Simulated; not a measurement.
# ZnWCl6Sr2, PBE0: a self-consistent calculation at fixed positions

Program: an electronic-structure code (development build), plane waves with its own PAW datasets. The cell is a known structure type with other elements put in, at an estimated volume. It was generated, and needn't be a real material.

## Input

Lengths are in Å, energies in eV and positions fractional. Keys for the starting density, mixing and convergence are left out.

```yaml
crystal:
  lattice:
    - [0.0, 4.842199, 4.842199]
    - [4.842199, 0.0, 4.842199]
    - [4.842199, 4.842199, 0.0]
  atoms:
    - { symbol: Zn, position: [0.5, 0.5, 0.5] }
    - { symbol: W, position: [0.0, 0.0, 0.0] }
    - { symbol: Cl, position: [0.725, 0.275, 0.275] }
    - { symbol: Cl, position: [0.275, 0.725, 0.275] }
    - { symbol: Cl, position: [0.275, 0.725, 0.725] }
    - { symbol: Cl, position: [0.725, 0.275, 0.725] }
    - { symbol: Cl, position: [0.275, 0.275, 0.725] }
    - { symbol: Cl, position: [0.725, 0.725, 0.275] }
    - { symbol: Sr, position: [0.25, 0.25, 0.25] }
    - { symbol: Sr, position: [0.75, 0.75, 0.75] }
kpoints:
  mp_grid: { grid: [2, 2, 2], shift: [0, 0, 0] }
magnetization:
  spin_polarized: false
scf:
  occupations: { method: fermi_dirac, width: 0.0247 }
hamiltonian:
  pseudopotentials: { kind: paw }
  xc: pbe0
basis:
  ecutwfc: 420
```

## Result

The hybrid ran on the mesh above. Its free energy and density were then corrected to a 3×3×3 mesh, by adding the change that a PBE run showed between the two meshes.

- Free energy: -27283.0299 eV per cell, -2728.3030 eV per atom (its zero depends on the PAW datasets)
- Valence electrons: 88
- k-points at the start of the run: 3
- Spin: not polarised

Electrons near each atom are the smooth valence density's integral over a sphere (radii in Å: Zn 1.40, W 1.40, Cl 1.28, Sr 1.40). The spheres may overlap, only waves up to 11 Å⁻¹ are summed, and the values aren't ionic charges.

| Atom | Electrons |
|---|---|
| Zn 1 | 12.31 |
| W 2 | 12.36 |
| Cl 3 | 6.38 |
| Cl 4 | 6.38 |
| Cl 5 | 6.38 |
| Cl 6 | 6.38 |
| Cl 7 | 6.38 |
| Cl 8 | 6.38 |
| Sr 9 | 7.85 |
| Sr 10 | 7.85 |

Long-wave Fourier components of the smooth valence density, as its integral over the cell times exp(-iG·r), in electrons:

| h k l | d, Å | Re | Im |
|---|---|---|---|
| 0 0 1 | 5.591 | -4.33 | 0.00 |
| 0 1 0 | 5.591 | -4.33 | 0.00 |
| 1 0 0 | 5.591 | -4.33 | 0.00 |
| 1 1 1 | 5.591 | -4.33 | 0.00 |
| 0 1 1 | 4.842 | 18.8 | 0.00 |
| 1 0 1 | 4.842 | 18.8 | 0.00 |
| 1 1 0 | 4.842 | 18.8 | 0.00 |
| 0 1 -1 | 3.424 | 20.4 | 0.00 |
| 1 0 -1 | 3.424 | 20.4 | 0.00 |
| 1 1 2 | 3.424 | 20.4 | 0.00 |
| 1 2 1 | 3.424 | 20.4 | 0.00 |
| 1 -1 0 | 3.424 | 20.4 | 0.00 |
| 2 1 1 | 3.424 | 20.4 | 0.00 |
| 0 1 2 | 2.920 | -0.12 | 0.00 |

This state isn't known to be the ground state.
